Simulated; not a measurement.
# S4I4Nb2, a composed functional +U: a self-consistent calculation at fixed positions

Program: an electronic-structure code (development build), plane waves with its own PAW datasets. The cell is a known structure type with other elements put in, then strained and with its atoms displaced. It was generated, and needn't be a real material.

## Input

Lengths are in Å, energies in eV and positions fractional. Keys for the starting density, mixing and convergence are left out.

```yaml
crystal:
  lattice:
    - [-0.735391, -0.06208, 6.737734]
    - [-0.27799, -5.999095, 3.434866]
    - [6.489784, -0.132773, 3.457895]
  atoms:
    - { symbol: S, position: [0.91002, 0.996202, 0.32538] }
    - { symbol: S, position: [0.145912, 0.995009, 0.688213] }
    - { symbol: I, position: [0.404881, 0.610627, 0.231614] }
    - { symbol: I, position: [0.982825, 0.545847, 0.793474] }
    - { symbol: I, position: [0.6141, 0.37213, 0.753271] }
    - { symbol: I, position: [0.013424, 0.422703, 0.250744] }
    - { symbol: Nb, position: [0.179038, 0.722418, 0.94727] }
    - { symbol: Nb, position: [0.84356, 0.243995, 0.005853] }
    - { symbol: S, position: [0.651154, 0.973217, 0.175774] }
    - { symbol: S, position: [0.326524, 0.995665, 0.86058] }
kpoints:
  mp_grid: { grid: [3, 3, 3], shift: [0.0, 0.0, 0.0] }
magnetization:
  spin_polarized: false
scf:
  occupations: { method: fermi_dirac }
  lower_state_search: "off"
hamiltonian:
  pseudopotentials: { kind: paw }
  xc: { exchange: r2scan, correlation: pbe }
  hubbard:
    projectors: all-electron-ortho-atomic
    sites: [{ species: Nb, l: d, u_eff: 2.9 }]
basis:
  ecutwfc: 500
```

## Result

- Free energy: -42856.3868 eV per cell, -4285.6387 eV per atom (its zero depends on the PAW datasets)
- Energy extrapolated to zero smearing: -42856.3798 eV per cell
- Valence electrons: 118
- k-points at the start of the run: 14
- Spin: not polarised

Electrons near each atom are the smooth valence density's integral over a sphere (radii in Å: S 1.32, I 1.40, Nb 1.40). The spheres may overlap, only waves up to 11 Å⁻¹ are summed, and the values aren't ionic charges.

| Atom | Electrons |
|---|---|
| S 1 | 5.14 |
| S 2 | 5.53 |
| I 3 | 15.17 |
| I 4 | 15.25 |
| I 5 | 15.26 |
| I 6 | 15.11 |
| Nb 7 | 11.26 |
| Nb 8 | 11.20 |
| S 9 | 5.09 |
| S 10 | 5.49 |

Eigenvalues of the Hubbard occupation matrices (for one spin):

- Nb 7 4d: 0.21 0.32 0.38 0.43 0.63
- Nb 8 4d: 0.29 0.34 0.36 0.42 0.58

Long-wave Fourier components of the smooth valence density, as the integral over the cell of the density times exp(-iG·r), in electrons:

| h k l | d, Å | Re | Im |
|---|---|---|---|
| 0 0 1 | 6.824 | 29.0 | 2.13 |
| 0 1 0 | 5.965 | -30.5 | -2.79 |
| 1 1 0 | 5.578 | 19.8 | -4.46 |
| 1 0 0 | 5.553 | 18.0 | -0.51 |
| 1 1 1 | 5.305 | 8.18 | 2.57 |
| 1 0 1 | 5.172 | 2.03 | 0.31 |
| 0 1 1 | 4.564 | 0.37 | 1.02 |
| 0 1 -1 | 4.422 | -9.91 | 1.95 |
| 1 0 -1 | 3.768 | 10.7 | -2.25 |
| 1 1 -1 | 3.735 | 9.54 | -2.31 |
| 1 1 2 | 3.495 | 5.06 | -1.12 |
| 1 0 2 | 3.424 | 6.08 | 9.66 |
| 0 0 2 | 3.412 | -35.7 | 8.93 |
| 2 1 1 | 3.373 | -6.91 | -0.84 |

This state isn't known to be the ground state.
